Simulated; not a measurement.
# CsSrF3, a composed functional: a self-consistent calculation at fixed positions

Program: an electronic-structure code (development build), plane waves with its own PAW datasets. The cell is a known structure type with other elements put in, at an estimated volume. It was generated, and needn't be a real material.

## Input

Lengths are in Å, energies in eV and positions fractional. Keys for the starting density, mixing and convergence are left out.

```yaml
crystal:
  lattice:
    - [4.653887, 0.0, 0.0]
    - [0.0, 4.653887, 0.0]
    - [0.0, 0.0, 4.653887]
  atoms:
    - { symbol: Cs, position: [0.0, 0.0, 0.0] }
    - { symbol: Sr, position: [0.5, 0.5, 0.5] }
    - { symbol: F, position: [0.0, 0.5, 0.5] }
    - { symbol: F, position: [0.5, 0.0, 0.5] }
    - { symbol: F, position: [0.5, 0.5, 0.0] }
kpoints:
  mp_grid: { grid: [2, 2, 2], shift: [0, 0, 0] }
magnetization:
  spin_polarized: false
scf:
  occupations: { method: cold, width: 0.1174 }
hamiltonian:
  pseudopotentials: { kind: paw }
  xc:
    exchange: pbe
    correlation: pbe
    exx: { coeff: 0.184, omega: 0.283 }
basis:
  ecutwfc: 420
```

## Result

The hybrid ran on the mesh above. Its free energy and density were then corrected to a 4×4×4 mesh, by adding the change that a PBE run showed between the two meshes.

- Free energy: -11653.7570 eV per cell, -2330.7514 eV per atom (its zero depends on the PAW datasets)
- Valence electrons: 40
- k-points at the start of the run: 4
- Spin: not polarised

Electrons near each atom are the smooth valence density's integral over a sphere (radii in Å: Cs 1.40, Sr 1.40, F 0.96). The spheres may overlap, only waves up to 11 Å⁻¹ are summed, and the values aren't ionic charges.

| Atom | Electrons |
|---|---|
| Cs 1 | 6.69 |
| Sr 2 | 8.22 |
| F 3 | 6.75 |
| F 4 | 6.75 |
| F 5 | 6.75 |

Long-wave Fourier components of the smooth valence density, as its integral over the cell times exp(-iG·r), in electrons:

| h k l | d, Å | Re | Im |
|---|---|---|---|
| 0 0 1 | 4.654 | -7.93 | 0.00 |
| 0 1 0 | 4.654 | -7.93 | 0.00 |
| 1 0 0 | 4.654 | -7.93 | 0.00 |
| 0 1 1 | 3.291 | 2.92 | 0.00 |
| 0 1 -1 | 3.291 | 2.92 | 0.00 |
| 1 0 1 | 3.291 | 2.92 | 0.00 |
| 1 0 -1 | 3.291 | 2.92 | 0.00 |
| 1 1 0 | 3.291 | 2.92 | 0.00 |
| 1 -1 0 | 3.291 | 2.92 | 0.00 |
| 1 1 1 | 2.687 | 13.9 | 0.00 |
| 1 1 -1 | 2.687 | 13.9 | 0.00 |
| 1 -1 1 | 2.687 | 13.9 | 0.00 |
| 1 -1 -1 | 2.687 | 13.9 | 0.00 |
| 0 0 2 | 2.327 | 18.7 | 0.00 |

This state isn't known to be the ground state.
